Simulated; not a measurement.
# Si2TmPt2, a composed functional: a self-consistent calculation at fixed positions

Program: an electronic-structure code (development build), plane waves with its own PAW datasets. The cell is a known structure type with other elements put in, at an estimated volume. It was generated, and needn't be a real material.

## Input

Lengths are in Å, energies in eV and positions fractional. Keys for the starting density, mixing and convergence are left out.

```yaml
crystal:
  lattice:
    - [0.0, 4.050092, 0.0]
    - [4.050092, 0.0, 0.0]
    - [2.025046, 2.025046, -4.914614]
  atoms:
    - { symbol: Si, position: [0.37, 0.37, 0.26] }
    - { symbol: Si, position: [0.63, 0.63, 0.74] }
    - { symbol: Tm, position: [0.0, 0.0, 0.0], spin: 2.0 }
    - { symbol: Pt, position: [0.75, 0.25, 0.5] }
    - { symbol: Pt, position: [0.25, 0.75, 0.5] }
kpoints:
  mp_grid: { grid: [3, 3, 2], shift: [0, 0, 0] }
magnetization:
  spin_polarized: true
scf:
  occupations: { method: fermi_dirac, width: 0.1028 }
hamiltonian:
  pseudopotentials: { kind: paw }
  xc: { exchange: pbe, correlation: pbe, exx: { coeff: 0.183 } }
basis:
  ecutwfc: 420
```

## Result

The hybrid ran on the mesh above. Its free energy and density were then corrected to a 5×5×4 mesh, by adding the change that a PBE run showed between the two meshes.

- Free energy: -39231.5045 eV per cell, -7846.3009 eV per atom (its zero depends on the PAW datasets)
- Valence electrons: 67
- Spin: collinear
- Total spin moment of the cell: about 2.6 μB

Electrons near each atom are the smooth valence density's integral over a sphere (radii in Å: Si 1.40, Tm 1.40, Pt 1.40). The spheres may overlap, only waves up to 11 Å⁻¹ are summed, and the values aren't ionic charges. The spin moments are the program's own, from other spheres that don't overlap.

| Atom | Electrons | Spin moment, μB |
|---|---|---|
| Si 1 | 4.18 | 0.04 |
| Si 2 | 4.18 | 0.04 |
| Tm 3 | 20.67 | 2.00 |
| Pt 4 | 17.52 | 0.09 |
| Pt 5 | 17.52 | 0.09 |

Long-wave Fourier components of the smooth valence density, as its integral over the cell times exp(-iG·r), in electrons:

| h k l | d, Å | Re | Im |
|---|---|---|---|
| 0 0 1 | 4.915 | -10.4 | 0.00 |
| 0 1 0 | 3.745 | 15.0 | 0.00 |
| 0 1 1 | 3.745 | 15.0 | 0.00 |
| 1 0 0 | 3.745 | 15.0 | 0.00 |
| 1 0 1 | 3.745 | 15.0 | 0.00 |
| 1 1 1 | 2.864 | -3.90 | 0.00 |
| 1 -1 0 | 2.864 | -3.89 | 0.00 |
| 0 1 2 | 2.547 | 14.9 | 0.00 |
| 0 1 -1 | 2.547 | 14.9 | 0.00 |
| 1 0 2 | 2.547 | 14.9 | 0.00 |
| 1 0 -1 | 2.547 | 14.9 | 0.00 |
| 1 1 0 | 2.474 | 31.2 | 0.00 |
| 1 1 2 | 2.474 | 31.2 | 0.00 |
| 1 -1 1 | 2.474 | 31.2 | 0.00 |

This state isn't known to be the ground state. An open f shell has many self-consistent states, and a run often ends in a higher one.
